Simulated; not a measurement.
# Ni, PBE: a self-consistent calculation at fixed positions

Program: an electronic-structure code (development build), plane waves with its own PAW datasets. The system is an isolated atom, molecule or cluster in a periodic box.

## Input

Lengths are in Å, energies in eV and positions fractional. Keys for the starting density, mixing and convergence are left out.

```yaml
crystal:
  lattice:
    - [8.610588, 0.0, 0.0]
    - [0.0, 11.998697, 0.0]
    - [0.0, 0.0, 9.677497]
  atoms:
    - { symbol: Ni, position: [0.156959, 0.840179, 0.081824] }
kpoints:
  mp_grid: { grid: [1, 1, 1], shift: [0.0, 0.0, 0.0] }
magnetization:
  spin_polarized: false
scf:
  occupations: { method: cold, width: 0.0122 }
  lower_state_search: "off"
hamiltonian:
  pseudopotentials: { kind: paw }
  xc: pbe
basis:
  ecutwfc: 420
```

## Result

- Free energy: -5834.2284 eV per cell, -5834.2284 eV per atom (its zero depends on the PAW datasets)
- Energy extrapolated to zero smearing: -5834.2272 eV per cell
- Valence electrons: 18
- k-points at the start of the run: 1
- Spin: not polarised

Electrons near each atom are the smooth valence density's integral over a sphere (radii in Å: Ni 1.38). The spheres may overlap, only waves up to 11 Å⁻¹ are summed, and the values aren't ionic charges.

| Atom | Electrons |
|---|---|
| Ni 1 | 16.83 |

Long-wave Fourier components of the smooth valence density, as its integral over the cell times exp(-iG·r), in electrons:

| h k l | d, Å | Re | Im |
|---|---|---|---|
| 0 1 0 | 11.999 | 9.45 | 14.9 |
| 0 0 1 | 9.678 | 15.1 | -8.55 |
| 1 0 0 | 8.611 | 9.52 | -14.4 |
| 0 1 1 | 7.533 | 15.0 | 8.02 |
| 0 1 -1 | 7.533 | 0.89 | 17.0 |
| 1 1 0 | 6.996 | 16.9 | 0.30 |
| 1 -1 0 | 6.996 | -6.88 | -15.4 |
| 1 0 1 | 6.433 | 1.18 | -16.7 |
| 1 0 -1 | 6.433 | 14.9 | -7.60 |
| 0 2 0 | 5.999 | -7.02 | 15.0 |
| 1 1 1 | 5.670 | 14.4 | -7.81 |
| 1 1 -1 | 5.670 | 14.1 | 8.32 |
| 1 -1 1 | 5.670 | -13.2 | -9.75 |
| 1 -1 -1 | 5.670 | 1.55 | -16.3 |

This state isn't known to be the ground state.
